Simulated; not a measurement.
# MgB11N12, r2SCAN: a self-consistent calculation at fixed positions

Program: an electronic-structure code (development build), plane waves with its own PAW datasets. The cell is a crystal's, with a point defect. It was generated, and needn't be a real material.

## Input

Lengths are in Å, energies in eV and positions fractional. Keys for the starting density, mixing and convergence are left out.

```yaml
crystal:
  lattice:
    - [0.0, 3.62284013, 3.62284013]
    - [3.62284013, 0.0, 3.62284013]
    - [5.43426019, 5.43426019, 0.0]
  atoms:
    - { symbol: Mg, position: [0.0, 0.0, 0.0] }
    - { symbol: B, position: [0.0, 0.0, 0.333333333] }
    - { symbol: B, position: [0.0, 0.0, 0.666666667] }
    - { symbol: B, position: [0.0, 0.5, 0.0] }
    - { symbol: B, position: [0.0, 0.5, 0.333333333] }
    - { symbol: B, position: [0.0, 0.5, 0.666666667] }
    - { symbol: B, position: [0.5, 0.0, 0.0] }
    - { symbol: B, position: [0.5, 0.0, 0.333333333] }
    - { symbol: B, position: [0.5, 0.0, 0.666666667] }
    - { symbol: B, position: [0.5, 0.5, 0.0] }
    - { symbol: B, position: [0.5, 0.5, 0.333333333] }
    - { symbol: B, position: [0.5, 0.5, 0.666666667] }
    - { symbol: "N", position: [0.125, 0.125, 0.083333333], spin: 0.58 }
    - { symbol: "N", position: [0.125, 0.125, 0.416666667] }
    - { symbol: "N", position: [0.125, 0.125, 0.75], spin: 0.58 }
    - { symbol: "N", position: [0.125, 0.625, 0.083333333], spin: 0.58 }
    - { symbol: "N", position: [0.125, 0.625, 0.416666667] }
    - { symbol: "N", position: [0.125, 0.625, 0.75] }
    - { symbol: "N", position: [0.625, 0.125, 0.083333333], spin: 0.58 }
    - { symbol: "N", position: [0.625, 0.125, 0.416666667] }
    - { symbol: "N", position: [0.625, 0.125, 0.75] }
    - { symbol: "N", position: [0.625, 0.625, 0.083333333] }
    - { symbol: "N", position: [0.625, 0.625, 0.416666667] }
    - { symbol: "N", position: [0.625, 0.625, 0.75] }
kpoints:
  mp_grid: { grid: [4, 4, 3], shift: [0.0, 0.0, 0.5] }
magnetization:
  spin_polarized: true
scf:
  occupations: { method: fermi_dirac }
  lower_state_search: "off"
hamiltonian:
  pseudopotentials: { kind: paw }
  xc: r2scan
basis:
  ecutwfc: 500
```

## Result

- Free energy: -8284.8510 eV per cell, -345.2021 eV per atom (its zero depends on the PAW datasets)
- Valence electrons: 103
- Spin: collinear
- Total spin moment of the cell: about 0.8 μB

Electrons near each atom are the smooth valence density's integral over a sphere (radii in Å: Mg 1.40, B 1.15, N 1.02). The spheres may overlap, only waves up to 11 Å⁻¹ are summed, and the values aren't ionic charges. The spin moments are the program's own, from other spheres that don't overlap.

| Atom | Electrons | Spin moment, μB |
|---|---|---|
| Mg 1 | 14.54 | 0.02 |
| B 2 | 4.26 | 0.00 |
| B 3 | 4.26 | 0.00 |
| B 4 | 4.25 | 0.00 |
| B 5 | 4.25 | 0.00 |
| B 6 | 4.26 | 0.00 |
| B 7 | 4.25 | 0.00 |
| B 8 | 4.25 | 0.00 |
| B 9 | 4.26 | 0.00 |
| B 10 | 4.26 | 0.00 |
| B 11 | 4.25 | 0.00 |
| B 12 | 4.25 | 0.00 |
| N 13 | 5.58 | 0.13 |
| N 14 | 5.51 | 0.04 |
| N 15 | 5.62 | 0.05 |
| N 16 | 5.59 | 0.12 |
| N 17 | 5.52 | 0.02 |
| N 18 | 5.52 | 0.01 |
| N 19 | 5.59 | 0.12 |
| N 20 | 5.52 | 0.02 |
| N 21 | 5.52 | 0.01 |
| N 22 | 5.52 | 0.01 |
| N 23 | 5.52 | 0.01 |
| N 24 | 5.52 | 0.00 |

Long-wave Fourier components of the smooth valence density, as its integral over the cell times exp(-iG·r), in electrons:

| h k l | d, Å | Re | Im |
|---|---|---|---|
| 0 0 1 | 6.275 | 6.73 | 0.01 |
| 1 1 1 | 4.437 | 6.50 | 0.05 |
| 0 1 0 | 4.183 | 6.44 | -0.10 |
| 1 0 0 | 4.183 | 6.44 | -0.10 |
| 0 1 1 | 4.183 | 6.41 | 0.01 |
| 1 0 1 | 4.183 | 6.41 | 0.01 |
| 1 1 0 | 3.623 | 6.19 | -0.02 |
| 1 1 2 | 3.623 | 6.26 | 0.12 |
| 0 0 2 | 3.138 | 6.02 | -0.14 |
| 0 1 -1 | 3.044 | 6.02 | -0.07 |
| 1 0 -1 | 3.044 | 6.02 | -0.07 |
| 0 1 2 | 3.044 | 5.93 | 0.01 |
| 1 0 2 | 3.044 | 5.93 | 0.01 |
| 1 -1 0 | 2.562 | 5.79 | 0.00 |

This state isn't known to be the ground state.
